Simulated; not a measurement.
# BaGd2RuO5, r2SCAN: a self-consistent calculation at fixed positions

Program: an electronic-structure code (development build), plane waves with its own PAW datasets. The cell is a known structure type with other elements put in, at an estimated volume. It was generated, and needn't be a real material.

## Input

Lengths are in Å, energies in eV and positions fractional. Keys for the starting density, mixing and convergence are left out.

```yaml
crystal:
  lattice:
    - [0.0, 5.824801, 0.0]
    - [3.783922, 0.0, 0.0]
    - [1.891961, 2.9124, -5.736849]
  atoms:
    - { symbol: Ba, position: [0.0, 0.0, 0.0] }
    - { symbol: Gd, position: [0.7027, 0.2027, 0.5946] }
    - { symbol: Gd, position: [0.2973, 0.7973, 0.4054] }
    - { symbol: Ru, position: [0.5, 0.5, 0.0] }
    - { symbol: O, position: [0.106, 0.351, 0.298] }
    - { symbol: O, position: [0.596, 0.351, 0.298] }
    - { symbol: O, position: [0.894, 0.649, 0.702] }
    - { symbol: O, position: [0.404, 0.649, 0.702] }
    - { symbol: O, position: [0.5, 0.0, 0.0] }
kpoints:
  mp_grid: { grid: [4, 5, 3], shift: [0.5, 0.5, 0.0] }
magnetization:
  spin_polarized: false
scf:
  occupations: { method: fermi_dirac }
  lower_state_search: standard
hamiltonian:
  pseudopotentials: { kind: paw }
  xc: r2scan
basis:
  ecutwfc: 500
```

## Result

- Free energy: -33385.7222 eV per cell, -3709.5247 eV per atom (its zero depends on the PAW datasets)
- Energy extrapolated to zero smearing: -33385.5277 eV per cell
- Valence electrons: 92
- k-points at the start of the run: 30
- Spin: not polarised

Electrons near each atom are the smooth valence density's integral over a sphere (radii in Å: Ba 1.40, Gd 1.40, Ru 1.40, O 0.95). The spheres may overlap, only waves up to 11 Å⁻¹ are summed, and the values aren't ionic charges.

| Atom | Electrons |
|---|---|
| Ba 1 | 7.36 |
| Gd 2 | 16.01 |
| Gd 3 | 16.01 |
| Ru 4 | 15.63 |
| O 5 | 5.69 |
| O 6 | 5.69 |
| O 7 | 5.69 |
| O 8 | 5.69 |
| O 9 | 5.92 |

Long-wave Fourier components of the smooth valence density, as its integral over the cell times exp(-iG·r), in electrons:

| h k l | d, Å | Re | Im |
|---|---|---|---|
| 0 0 1 | 5.737 | -5.31 | 0.00 |
| 1 0 0 | 5.194 | -21.1 | 0.00 |
| 1 0 1 | 5.194 | -21.1 | 0.00 |
| 0 1 0 | 3.594 | -6.39 | 0.00 |
| 0 1 1 | 3.594 | -6.39 | 0.00 |
| 1 0 2 | 3.197 | 6.94 | 0.00 |
| 1 0 -1 | 3.197 | 6.94 | 0.00 |
| 1 1 1 | 3.173 | -12.5 | 0.00 |
| 1 -1 0 | 3.173 | -12.5 | 0.00 |
| 2 0 1 | 2.912 | 19.7 | 0.00 |
| 0 0 2 | 2.868 | 9.76 | 0.00 |
| 1 1 0 | 2.777 | 23.8 | 0.00 |
| 1 1 2 | 2.777 | 23.8 | 0.00 |
| 1 -1 1 | 2.777 | 23.8 | 0.00 |

This state isn't known to be the ground state.
